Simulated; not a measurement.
# Ba3Cr2S8, r2SCAN: a self-consistent calculation at fixed positions

Program: an electronic-structure code (development build), plane waves with its own PAW datasets. The cell is a known structure type with other elements put in, at an estimated volume. It was generated, and needn't be a real material.

## Input

Lengths are in Å, energies in eV and positions fractional. Keys for the starting density, mixing and convergence are left out.

```yaml
crystal:
  lattice:
    - [6.61180222, 0.0, 0.0]
    - [-3.30590111, 5.72599379, 0.0]
    - [-3.30590111, 1.9086646, 8.20511461]
  atoms:
    - { symbol: Ba, position: [0.0, 0.0, 0.0] }
    - { symbol: Ba, position: [0.20592, 0.79408, 0.61776] }
    - { symbol: Ba, position: [0.79408, 0.20592, 0.38224] }
    - { symbol: Cr, position: [0.40704, 0.59296, 0.22112] }
    - { symbol: Cr, position: [0.59296, 0.40704, 0.77888] }
    - { symbol: S, position: [0.72703, 0.27297, 0.69613] }
    - { symbol: S, position: [0.72703, 0.75793, 0.69613] }
    - { symbol: S, position: [0.24207, 0.27297, 0.69613] }
    - { symbol: S, position: [0.27297, 0.72703, 0.30387] }
    - { symbol: S, position: [0.75793, 0.72703, 0.30387] }
    - { symbol: S, position: [0.27297, 0.24207, 0.30387] }
    - { symbol: S, position: [0.32872, 0.67128, 0.98616] }
    - { symbol: S, position: [0.67128, 0.32872, 0.01384] }
kpoints:
  mp_grid: { grid: [3, 3, 3], shift: [0.0, 0.0, 0.0] }
magnetization:
  spin_polarized: false
scf:
  occupations: { method: fermi_dirac }
  lower_state_search: "off"
hamiltonian:
  pseudopotentials: { kind: paw }
  xc: r2scan
basis:
  ecutwfc: 500
```

## Result

- Free energy: -31921.4862 eV per cell, -2455.4989 eV per atom (its zero depends on the PAW datasets)
- Energy extrapolated to zero smearing: -31921.3559 eV per cell
- Valence electrons: 106
- k-points at the start of the run: 6
- Spin: not polarised

Electrons near each atom are the smooth valence density's integral over a sphere (radii in Å: Ba 1.40, Cr 1.40, S 1.32). The spheres may overlap, only waves up to 11 Å⁻¹ are summed, and the values aren't ionic charges.

| Atom | Electrons |
|---|---|
| Ba 1 | 7.32 |
| Ba 2 | 7.34 |
| Ba 3 | 7.34 |
| Cr 4 | 15.21 |
| Cr 5 | 15.21 |
| S 6 | 5.60 |
| S 7 | 5.60 |
| S 8 | 5.60 |
| S 9 | 5.60 |
| S 10 | 5.60 |
| S 11 | 5.60 |
| S 12 | 5.62 |
| S 13 | 5.62 |

Long-wave Fourier components of the smooth valence density, as its integral over the cell times exp(-iG·r), in electrons:

| h k l | d, Å | Re | Im |
|---|---|---|---|
| 0 0 1 | 8.205 | 0.77 | 0.00 |
| 0 1 0 | 5.577 | -16.6 | 0.00 |
| 1 0 0 | 5.577 | -16.6 | 0.00 |
| 1 -1 -1 | 5.577 | -16.6 | 0.00 |
| 0 1 1 | 5.192 | 9.04 | 0.00 |
| 1 0 -1 | 5.192 | 9.04 | 0.00 |
| 1 -1 0 | 5.192 | 9.04 | 0.00 |
| 0 1 -1 | 4.192 | -15.1 | 0.00 |
| 1 0 1 | 4.192 | -15.1 | 0.00 |
| 1 -1 -2 | 4.192 | -15.1 | 0.00 |
| 0 0 2 | 4.103 | -25.0 | 0.00 |
| 0 1 2 | 3.733 | 27.1 | 0.00 |
| 1 0 -2 | 3.733 | 27.1 | 0.00 |
| 1 -1 1 | 3.733 | 27.1 | 0.00 |

This state isn't known to be the ground state.
